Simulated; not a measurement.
# Si4Ru2Pr2, a composed functional: a self-consistent calculation at fixed positions

Program: an electronic-structure code (development build), plane waves with its own PAW datasets. The cell is strained, with displaced atoms. It was generated, and needn't be a real material.

## Input

Lengths are in Å, energies in eV and positions fractional. Keys for the starting density, mixing and convergence are left out.

```yaml
crystal:
  lattice:
    - [4.411191, -0.002213, 0.065724]
    - [-0.002007, 4.153126, 0.044981]
    - [-1.617019, 0.090508, 8.00485]
  atoms:
    - { symbol: Si, position: [0.022466, 0.243212, 0.080097] }
    - { symbol: Si, position: [0.968544, 0.768804, 0.902305] }
    - { symbol: Ru, position: [0.124929, 0.265683, 0.39319] }
    - { symbol: Ru, position: [0.879185, 0.747173, 0.606096] }
    - { symbol: Pr, position: [0.423543, 0.259605, 0.786404] }
    - { symbol: Pr, position: [0.602949, 0.752243, 0.209146] }
    - { symbol: Si, position: [0.655739, 0.24822, 0.494538] }
    - { symbol: Si, position: [0.343496, 0.749007, 0.498503] }
kpoints:
  mp_grid: { grid: [4, 4, 3], shift: [0.5, 0.0, 0.0] }
magnetization:
  spin_polarized: false
scf:
  occupations: { method: cold, width: 0.0421 }
  lower_state_search: "off"
hamiltonian:
  pseudopotentials: { kind: paw }
  xc: { exchange: { b88: 0.75, rpbe: 0.25 }, correlation: lda }
basis:
  ecutwfc: 420
```

## Result

- Free energy: -28546.0592 eV per cell, -3568.2574 eV per atom (its zero depends on the PAW datasets)
- Energy extrapolated to zero smearing: -28546.0559 eV per cell
- Valence electrons: 74
- k-points at the start of the run: 24
- Spin: not polarised

Electrons near each atom are the smooth valence density's integral over a sphere (radii in Å: Si 1.40, Ru 1.40, Pr 1.40). The spheres may overlap, only waves up to 11 Å⁻¹ are summed, and the values aren't ionic charges.

| Atom | Electrons |
|---|---|
| Si 1 | 3.43 |
| Si 2 | 3.51 |
| Ru 3 | 15.57 |
| Ru 4 | 15.58 |
| Pr 5 | 10.51 |
| Pr 6 | 10.49 |
| Si 7 | 4.17 |
| Si 8 | 4.16 |

Long-wave Fourier components of the smooth valence density, as its integral over the cell times exp(-iG·r), in electrons:

| h k l | d, Å | Re | Im |
|---|---|---|---|
| 0 0 1 | 8.027 | -18.9 | 0.20 |
| 1 0 0 | 4.337 | 5.67 | 1.09 |
| 0 1 0 | 4.152 | -1.44 | 0.04 |
| 1 0 -1 | 4.147 | -8.52 | 1.05 |
| 0 0 2 | 4.013 | -2.61 | 0.01 |
| 0 1 1 | 3.722 | -0.82 | 0.15 |
| 0 1 -1 | 3.655 | 3.31 | -0.13 |
| 1 0 1 | 3.553 | -13.4 | 0.20 |
| 1 0 -2 | 3.259 | -4.45 | -0.58 |
| 1 1 0 | 3.004 | -18.4 | 1.51 |
| 1 -1 0 | 2.994 | 17.6 | 0.12 |
| 1 -1 -1 | 2.946 | -25.1 | -0.10 |
| 1 1 -1 | 2.922 | 25.7 | -2.14 |
| 0 1 2 | 2.918 | 21.6 | -0.85 |

This state isn't known to be the ground state.
